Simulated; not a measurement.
# Ge2BaAl2, PBE: a self-consistent calculation at fixed positions

Program: an electronic-structure code (development build), plane waves with its own PAW datasets. The cell is disordered. It was generated, and needn't be a real material.

## Input

Lengths are in Å, energies in eV and positions fractional. Keys for the starting density, mixing and convergence are left out.

```yaml
crystal:
  lattice:
    - [5.344776, 0.079775, 0.197036]
    - [-0.547764, 4.729496, -0.397214]
    - [-0.477205, -0.544875, 4.995703]
  atoms:
    - { symbol: Ge, position: [0.353001, 0.067606, 0.169054] }
    - { symbol: Ge, position: [0.589851, 0.065285, 0.642921] }
    - { symbol: Ba, position: [0.16072, 0.502576, 0.71315] }
    - { symbol: Al, position: [0.558487, 0.60717, 0.254735] }
    - { symbol: Al, position: [0.865395, 0.115581, 0.105704] }
kpoints:
  mp_grid: { grid: [4, 4, 4], shift: [0.5, 0.5, 0.5] }
magnetization:
  spin_polarized: false
scf:
  occupations: { method: fermi_dirac }
  lower_state_search: "off"
hamiltonian:
  pseudopotentials: { kind: paw }
  xc: pbe
basis:
  ecutwfc: 420
```

## Result

- Free energy: -15614.7168 eV per cell, -3122.9434 eV per atom (its zero depends on the PAW datasets)
- Energy extrapolated to zero smearing: -15614.6724 eV per cell
- Valence electrons: 44
- k-points at the start of the run: 32
- Spin: not polarised

Electrons near each atom are the smooth valence density's integral over a sphere (radii in Å: Ge 1.40, Ba 1.40, Al 1.40). The spheres may overlap, only waves up to 11 Å⁻¹ are summed, and the values aren't ionic charges.

| Atom | Electrons |
|---|---|
| Ge 1 | 12.98 |
| Ge 2 | 12.86 |
| Ba 3 | 7.43 |
| Al 4 | 2.01 |
| Al 5 | 1.94 |

Long-wave Fourier components of the smooth valence density, as its integral over the cell times exp(-iG·r), in electrons:

| h k l | d, Å | Re | Im |
|---|---|---|---|
| 1 0 0 | 5.304 | -14.6 | -6.94 |
| 0 0 1 | 4.951 | -1.85 | 2.48 |
| 0 1 0 | 4.670 | 15.3 | -9.47 |
| 1 0 -1 | 3.772 | 9.85 | -7.89 |
| 0 1 -1 | 3.764 | 0.66 | 5.12 |
| 1 -1 0 | 3.725 | -14.7 | -3.57 |
| 1 0 1 | 3.483 | -5.08 | -5.01 |
| 1 1 0 | 3.320 | -15.7 | 6.43 |
| 0 1 1 | 3.120 | -0.48 | -3.94 |
| 1 -1 1 | 3.118 | -6.67 | -14.1 |
| 1 1 -1 | 3.023 | 13.6 | -8.83 |
| 1 -1 -1 | 2.853 | 16.4 | 1.70 |
| 2 0 0 | 2.652 | 0.34 | -1.68 |
| 1 1 1 | 2.551 | -11.6 | -5.45 |

This state isn't known to be the ground state.
